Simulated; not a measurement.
# BaHGeGa, r2SCAN: a self-consistent calculation at fixed positions

Program: an electronic-structure code (development build), plane waves with its own PAW datasets. The cell is a known structure type with other elements put in, at an estimated volume. It was generated, and needn't be a real material.

## Input

Lengths are in Å, energies in eV and positions fractional. Keys for the starting density, mixing and convergence are left out.

```yaml
crystal:
  lattice:
    - [4.401945, 0.0, 0.0]
    - [-2.200972, 3.812198, 0.0]
    - [0.0, 0.0, 5.393367]
  atoms:
    - { symbol: Ba, position: [0.0, 0.0, 0.0] }
    - { symbol: H, position: [0.6667, 0.3333, 0.8759] }
    - { symbol: Ge, position: [0.3333, 0.6667, 0.4555] }
    - { symbol: Ga, position: [0.6667, 0.3333, 0.5423] }
kpoints:
  mp_grid: { grid: [5, 5, 4], shift: [0.0, 0.0, 0.5] }
magnetization:
  spin_polarized: false
scf:
  occupations: { method: gaussian, width: 0.0426 }
  lower_state_search: "off"
hamiltonian:
  pseudopotentials: { kind: paw }
  xc: r2scan
basis:
  ecutwfc: 500
```

## Result

- Free energy: -14075.9455 eV per cell, -3518.9864 eV per atom (its zero depends on the PAW datasets)
- Energy extrapolated to zero smearing: -14075.9455 eV per cell
- Valence electrons: 38
- k-points at the start of the run: 30
- Spin: not polarised

Electrons near each atom are the smooth valence density's integral over a sphere (radii in Å: Ba 1.40, H 0.66, Ge 1.40, Ga 1.40). The spheres may overlap, only waves up to 11 Å⁻¹ are summed, and the values aren't ionic charges.

| Atom | Electrons |
|---|---|
| Ba 1 | 7.34 |
| H 2 | 0.68 |
| Ge 3 | 12.98 |
| Ga 4 | 12.08 |

Long-wave Fourier components of the smooth valence density, as its integral over the cell times exp(-iG·r), in electrons:

| h k l | d, Å | Re | Im |
|---|---|---|---|
| 0 0 1 | 5.393 | -15.4 | 0.23 |
| 1 0 0 | 3.812 | -6.17 | -0.01 |
| 0 1 0 | 3.812 | -6.17 | 0.01 |
| 1 -1 0 | 3.812 | -6.18 | 0.01 |
| 1 0 1 | 3.113 | 7.62 | 0.89 |
| 1 0 -1 | 3.113 | 17.6 | 1.08 |
| 0 1 1 | 3.113 | 17.6 | -1.08 |
| 0 1 -1 | 3.113 | 7.62 | -0.89 |
| 1 -1 1 | 3.113 | 17.6 | -1.08 |
| 1 -1 -1 | 3.113 | 7.63 | -0.89 |
| 0 0 2 | 2.697 | 17.7 | 1.16 |
| 0 1 2 | 2.201 | -11.3 | -0.38 |
| 0 1 -2 | 2.201 | 1.37 | 0.55 |
| 1 0 2 | 2.201 | 1.37 | -0.55 |

This state isn't known to be the ground state.
